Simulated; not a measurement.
# CoO3Ca2, a composed functional: a self-consistent calculation at fixed positions

Program: an electronic-structure code (development build), plane waves with its own PAW datasets. The cell is strained, with displaced atoms. It was generated, and needn't be a real material.

## Input

Lengths are in Å, energies in eV and positions fractional. Keys for the starting density, mixing and convergence are left out.

```yaml
crystal:
  lattice:
    - [2.346303, 2.346001, -0.066264]
    - [2.401645, -2.404691, 0.102243]
    - [1.428173, 0.378186, -11.070481]
  atoms:
    - { symbol: Co, position: [0.711458, 0.740237, 0.505601], spin: 3.0 }
    - { symbol: O, position: [0.18573, 0.202422, 0.499032], spin: 0.0 }
    - { symbol: O, position: [0.868762, 0.816311, 0.331108], spin: 0.0 }
    - { symbol: Ca, position: [0.301636, 0.371382, 0.281403], spin: 0.0 }
    - { symbol: Ca, position: [0.206002, 0.194805, 0.706687], spin: 0.0 }
    - { symbol: O, position: [0.726016, 0.662286, 0.683085], spin: 0.0 }
kpoints:
  mp_grid: { grid: [3, 3, 1], shift: [0, 0, 0] }
magnetization:
  spin_polarized: true
scf:
  occupations: { method: fermi_dirac }
hamiltonian:
  pseudopotentials: { kind: paw }
  xc:
    exchange: pbe
    correlation: pbe
    exx: [{ coeff: 0.159, omega: 0.956 }, { coeff: 0.061 }]
basis:
  ecutwfc: 420
```

## Result

The hybrid ran on the mesh above. Its free energy and density were then corrected to a 6×5×2 mesh, by adding the change that a PBE run showed between the two meshes.

- Free energy: -10465.1375 eV per cell, -1744.1896 eV per atom (its zero depends on the PAW datasets)
- Valence electrons: 55
- k-points at the start of the run: 5
- Spin: collinear
- Total spin moment of the cell: about 3.1 μB

Electrons near each atom are the smooth valence density's integral over a sphere (radii in Å: Co 1.39, O 0.95, Ca 1.40). The spheres may overlap, only waves up to 11 Å⁻¹ are summed, and the values aren't ionic charges. The spin moments are the program's own, from other spheres that don't overlap.

| Atom | Electrons | Spin moment, μB |
|---|---|---|
| Co 1 | 16.26 | 2.58 |
| O 2 | 5.57 | 0.24 |
| O 3 | 5.69 | 0.06 |
| Ca 4 | 8.61 | 0.00 |
| Ca 5 | 8.61 | 0.00 |
| O 6 | 5.68 | 0.06 |

Long-wave Fourier components of the smooth valence density, as its integral over the cell times exp(-iG·r), in electrons:

| h k l | d, Å | Re | Im |
|---|---|---|---|
| 0 0 1 | 11.060 | -32.2 | 0.63 |
| 0 0 2 | 5.530 | -0.24 | -1.46 |
| 0 0 3 | 3.687 | 0.15 | 0.94 |
| 0 1 0 | 3.398 | -2.12 | 6.86 |
| 1 0 0 | 3.289 | 1.08 | 4.96 |
| 0 1 1 | 3.282 | 0.53 | -7.68 |
| 1 0 1 | 3.275 | -1.93 | -9.28 |
| 0 1 -1 | 3.215 | -1.08 | -11.5 |
| 1 0 -1 | 3.043 | 1.57 | -8.54 |
| 1 0 2 | 3.010 | -1.37 | 14.4 |
| 0 1 2 | 2.944 | 2.22 | 12.2 |
| 0 1 -2 | 2.848 | 3.93 | 10.2 |
| 0 0 4 | 2.765 | 20.1 | -0.24 |
| 1 0 -2 | 2.673 | -2.56 | 10.0 |

This state isn't known to be the ground state.
